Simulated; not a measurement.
# SiGe4, PBE: a self-consistent calculation at fixed positions

Program: an electronic-structure code (development build), plane waves with its own PAW datasets. The cell is a known structure type with other elements put in, at an estimated volume. It was generated, and needn't be a real material.

## Input

Lengths are in Å, energies in eV and positions fractional. Keys for the starting density, mixing and convergence are left out.

```yaml
crystal:
  lattice:
    - [-3.082204, 3.082204, 3.082204]
    - [3.082204, -3.082204, 3.082204]
    - [3.082204, 3.082204, -3.082204]
  atoms:
    - { symbol: Si, position: [0.0, 0.0, 0.0] }
    - { symbol: Ge, position: [0.344, 0.344, 0.344] }
    - { symbol: Ge, position: [0.656, 0.0, 0.0] }
    - { symbol: Ge, position: [0.0, 0.0, 0.656] }
    - { symbol: Ge, position: [0.0, 0.656, 0.0] }
kpoints:
  mp_grid: { grid: [4, 4, 4], shift: [0.0, 0.0, 0.0] }
magnetization:
  spin_polarized: false
scf:
  occupations: { method: fermi_dirac, width: 0.0965 }
  lower_state_search: "off"
hamiltonian:
  pseudopotentials: { kind: paw }
  xc: pbe
basis:
  ecutwfc: 420
```

## Result

- Free energy: -17800.6212 eV per cell, -3560.1242 eV per atom (its zero depends on the PAW datasets)
- Energy extrapolated to zero smearing: -17800.5989 eV per cell
- Valence electrons: 60
- k-points at the start of the run: 8
- Spin: not polarised

Electrons near each atom are the smooth valence density's integral over a sphere (radii in Å: Si 1.40, Ge 1.40). The spheres may overlap, only waves up to 11 Å⁻¹ are summed, and the values aren't ionic charges.

| Atom | Electrons |
|---|---|
| Si 1 | 6.74 |
| Ge 2 | 13.14 |
| Ge 3 | 13.14 |
| Ge 4 | 13.14 |
| Ge 5 | 13.14 |

Long-wave Fourier components of the smooth valence density, as its integral over the cell times exp(-iG·r), in electrons:

| h k l | d, Å | Re | Im |
|---|---|---|---|
| 0 0 1 | 4.359 | 12.5 | 0.00 |
| 0 1 0 | 4.359 | 12.5 | 0.00 |
| 0 1 -1 | 4.359 | 12.5 | 0.00 |
| 1 0 0 | 4.359 | 12.5 | 0.00 |
| 1 0 -1 | 4.359 | 12.5 | 0.00 |
| 1 -1 0 | 4.359 | 12.5 | 0.00 |
| 1 1 -1 | 3.082 | -20.4 | 0.00 |
| 1 -1 1 | 3.082 | -20.4 | 0.00 |
| 1 -1 -1 | 3.082 | -20.4 | 0.00 |
| 0 1 1 | 2.517 | -3.54 | 22.3 |
| 0 1 -2 | 2.517 | -3.54 | 22.3 |
| 0 2 -1 | 2.517 | -3.54 | -22.3 |
| 1 0 1 | 2.517 | -3.54 | 22.3 |
| 1 0 -2 | 2.517 | -3.54 | 22.3 |

This state isn't known to be the ground state.
